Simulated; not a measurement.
# Sm2Os4, r2SCAN: a self-consistent calculation at fixed positions

Program: an electronic-structure code (development build), plane waves with its own PAW datasets. The cell is a known structure type with other elements put in, then strained and with its atoms displaced. It was generated, and needn't be a real material.

## Input

Lengths are in Å, energies in eV and positions fractional. Keys for the starting density, mixing and convergence are left out.

```yaml
crystal:
  lattice:
    - [0.011229, 3.965432, 3.956972]
    - [3.93807, 0.008867, 3.959334]
    - [3.944895, 3.97462, 0.002042]
  atoms:
    - { symbol: Sm, position: [0.008784, 0.007049, 0.989011] }
    - { symbol: Sm, position: [0.259912, 0.253925, 0.249703] }
    - { symbol: Os, position: [0.622263, 0.6231, 0.622668] }
    - { symbol: Os, position: [0.113514, 0.618389, 0.642142] }
    - { symbol: Os, position: [0.627628, 0.628745, 0.100498] }
    - { symbol: Os, position: [0.60751, 0.134169, 0.624755] }
kpoints:
  mp_grid: { grid: [4, 4, 4], shift: [0.0, 0.0, 0.0] }
magnetization:
  spin_polarized: false
scf:
  occupations: { method: fermi_dirac, width: 0.0895 }
  lower_state_search: standard
hamiltonian:
  pseudopotentials: { kind: paw }
  xc: r2scan
basis:
  ecutwfc: 500
```

## Result

- Free energy: -62096.5964 eV per cell, -10349.4327 eV per atom (its zero depends on the PAW datasets)
- Energy extrapolated to zero smearing: -62096.3944 eV per cell
- Valence electrons: 96
- k-points at the start of the run: 36
- Spin: not polarised

Electrons near each atom are the smooth valence density's integral over a sphere (radii in Å: Sm 1.40, Os 1.40). The spheres may overlap, only waves up to 11 Å⁻¹ are summed, and the values aren't ionic charges.

| Atom | Electrons |
|---|---|
| Sm 1 | 13.70 |
| Sm 2 | 13.69 |
| Os 3 | 14.71 |
| Os 4 | 14.72 |
| Os 5 | 14.73 |
| Os 6 | 14.71 |

Long-wave Fourier components of the smooth valence density, as its integral over the cell times exp(-iG·r), in electrons:

| h k l | d, Å | Re | Im |
|---|---|---|---|
| 1 1 1 | 4.573 | -3.46 | -7.17 |
| 0 0 1 | 4.570 | -3.59 | 8.70 |
| 0 1 0 | 4.559 | -6.75 | 4.38 |
| 1 0 0 | 4.556 | -6.74 | 4.67 |
| 1 0 1 | 3.966 | 0.50 | 0.77 |
| 1 1 0 | 3.957 | -2.04 | -0.22 |
| 0 1 1 | 3.936 | -1.30 | 0.43 |
| 0 1 -1 | 2.801 | 15.9 | 2.15 |
| 2 1 1 | 2.801 | 15.7 | -0.88 |
| 1 1 2 | 2.800 | 16.1 | -3.52 |
| 1 2 1 | 2.792 | 15.7 | -0.75 |
| 1 0 -1 | 2.789 | 16.0 | -0.63 |
| 1 -1 0 | 2.787 | 16.0 | -1.97 |
| 2 1 2 | 2.392 | 16.0 | -15.7 |

This state isn't known to be the ground state.
